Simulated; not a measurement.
# B6Ni3Er2, PBE: a self-consistent calculation at fixed positions

Program: an electronic-structure code (development build), plane waves with its own PAW datasets. The cell is disordered. It was generated, and needn't be a real material.

## Input

Lengths are in Å, energies in eV and positions fractional. Keys for the starting density, mixing and convergence are left out.

```yaml
crystal:
  lattice:
    - [4.619568, -0.1758, -0.651081]
    - [-1.251385, 5.222553, -0.265057]
    - [0.713069, 0.208336, 4.844896]
  atoms:
    - { symbol: B, position: [0.030909, 0.270064, 0.14823] }
    - { symbol: B, position: [0.653764, 0.334309, 0.104249] }
    - { symbol: Ni, position: [0.715836, 0.698835, 0.256905] }
    - { symbol: B, position: [0.80034, 0.069683, 0.384384] }
    - { symbol: B, position: [0.534383, 0.248043, 0.439043] }
    - { symbol: B, position: [0.048842, 0.65531, 0.494387] }
    - { symbol: B, position: [0.039373, 0.382452, 0.684297] }
    - { symbol: Ni, position: [0.683783, 0.104292, 0.776558] }
    - { symbol: Ni, position: [0.167411, 0.054067, 0.634486] }
    - { symbol: Er, position: [0.26524, 0.919499, 0.127641] }
    - { symbol: Er, position: [0.549852, 0.597202, 0.753449] }
kpoints:
  mp_grid: { grid: [4, 4, 4], shift: [0.5, 0.0, 0.5] }
magnetization:
  spin_polarized: false
scf:
  occupations: { method: fermi_dirac }
  lower_state_search: "off"
hamiltonian:
  pseudopotentials: { kind: paw }
  xc: pbe
basis:
  ecutwfc: 420
```

## Result

- Free energy: -42622.3738 eV per cell, -3874.7613 eV per atom (its zero depends on the PAW datasets)
- Energy extrapolated to zero smearing: -42621.8967 eV per cell
- Valence electrons: 116
- k-points at the start of the run: 32
- Spin: not polarised

Electrons near each atom are the smooth valence density's integral over a sphere (radii in Å: B 1.15, Ni 1.38, Er 1.40). The spheres may overlap, only waves up to 11 Å⁻¹ are summed, and the values aren't ionic charges.

| Atom | Electrons |
|---|---|
| B 1 | 2.67 |
| B 2 | 3.11 |
| Ni 3 | 18.26 |
| B 4 | 3.22 |
| B 5 | 3.19 |
| B 6 | 2.89 |
| B 7 | 2.95 |
| Ni 8 | 18.50 |
| Ni 9 | 18.30 |
| Er 10 | 20.55 |
| Er 11 | 20.47 |

Long-wave Fourier components of the smooth valence density, as its integral over the cell times exp(-iG·r), in electrons:

| h k l | d, Å | Re | Im |
|---|---|---|---|
| 0 1 0 | 5.188 | 21.8 | 12.7 |
| 0 0 1 | 4.897 | 0.68 | 13.4 |
| 1 0 0 | 4.508 | -17.2 | 6.43 |
| 1 -1 0 | 3.949 | 16.0 | -12.8 |
| 0 1 -1 | 3.637 | -18.6 | 4.32 |
| 0 1 1 | 3.489 | 22.3 | 7.24 |
| 1 0 -1 | 3.327 | -4.24 | 9.42 |
| 1 0 1 | 3.306 | -11.2 | -10.8 |
| 1 -1 1 | 3.114 | -28.4 | 1.37 |
| 1 -1 -1 | 3.036 | 1.13 | -2.95 |
| 1 1 0 | 3.034 | 9.15 | -30.3 |
| 1 1 -1 | 2.613 | 10.6 | -18.8 |
| 0 2 0 | 2.594 | 12.3 | -28.4 |
| 1 -2 0 | 2.553 | -25.1 | -33.1 |

This state isn't known to be the ground state.
